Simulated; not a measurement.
# Mn2Sb2S4Br2, r2SCAN: a self-consistent calculation at fixed positions

Program: an electronic-structure code (development build), plane waves with its own PAW datasets. The cell is strained, with displaced atoms. It was generated, and needn't be a real material.

## Input

Lengths are in Å, energies in eV and positions fractional. Keys for the starting density, mixing and convergence are left out.

```yaml
crystal:
  lattice:
    - [0.05224, 3.831571, 0.020847]
    - [6.416883, -1.829854, 0.078207]
    - [0.036055, -0.049611, -9.462992]
  atoms:
    - { symbol: Mn, position: [0.011225, 0.015729, 0.503315] }
    - { symbol: Sb, position: [0.278206, 0.580936, 0.784247] }
    - { symbol: Sb, position: [0.62897, 0.433388, 0.194135] }
    - { symbol: S, position: [0.832694, 0.830351, 0.73832] }
    - { symbol: S, position: [0.057147, 0.155712, 0.25272] }
    - { symbol: Br, position: [0.420471, 0.745908, 0.431565] }
    - { symbol: Br, position: [0.586349, 0.273058, 0.549081] }
    - { symbol: S, position: [0.310042, 0.717202, 0.034997] }
    - { symbol: S, position: [0.571415, 0.270665, 0.966204] }
    - { symbol: Mn, position: [0.042677, 0.027719, 0.976911] }
kpoints:
  mp_grid: { grid: [5, 3, 2], shift: [0.0, 0.0, 0.0] }
magnetization:
  spin_polarized: false
scf:
  occupations: { method: fermi_dirac }
  lower_state_search: "off"
hamiltonian:
  pseudopotentials: { kind: paw }
  xc: r2scan
basis:
  ecutwfc: 500
```

## Result

- Free energy: -30015.4444 eV per cell, -3001.5444 eV per atom (its zero depends on the PAW datasets)
- Energy extrapolated to zero smearing: -30015.2418 eV per cell
- Valence electrons: 98
- k-points at the start of the run: 16
- Spin: not polarised

Electrons near each atom are the smooth valence density's integral over a sphere (radii in Å: Mn 1.40, Sb 1.40, S 1.32, Br 1.40). The spheres may overlap, only waves up to 11 Å⁻¹ are summed, and the values aren't ionic charges.

| Atom | Electrons |
|---|---|
| Mn 1 | 14.14 |
| Sb 2 | 12.96 |
| Sb 3 | 12.94 |
| S 4 | 5.38 |
| S 5 | 5.25 |
| Br 6 | 6.10 |
| Br 7 | 6.12 |
| S 8 | 5.25 |
| S 9 | 5.43 |
| Mn 10 | 14.13 |

Long-wave Fourier components of the smooth valence density, as its integral over the cell times exp(-iG·r), in electrons:

| h k l | d, Å | Re | Im |
|---|---|---|---|
| 0 0 1 | 9.462 | 5.97 | 2.08 |
| 0 1 0 | 6.441 | 6.45 | -2.45 |
| 0 1 -1 | 5.349 | 4.91 | -3.21 |
| 0 1 1 | 5.301 | -19.3 | 0.22 |
| 0 0 2 | 4.731 | 11.9 | 0.80 |
| 0 1 -2 | 3.831 | 39.0 | -10.6 |
| 0 1 2 | 3.796 | 26.6 | 0.09 |
| 1 0 0 | 3.699 | 7.62 | -6.34 |
| 1 -1 0 | 3.645 | 22.0 | -0.33 |
| 1 0 -1 | 3.460 | -11.9 | -8.80 |
| 1 0 1 | 3.430 | 8.81 | 1.29 |
| 1 -1 -1 | 3.409 | 11.4 | -0.54 |
| 1 -1 1 | 3.393 | -12.9 | -6.64 |
| 0 2 0 | 3.221 | 17.2 | -6.77 |

This state isn't known to be the ground state.
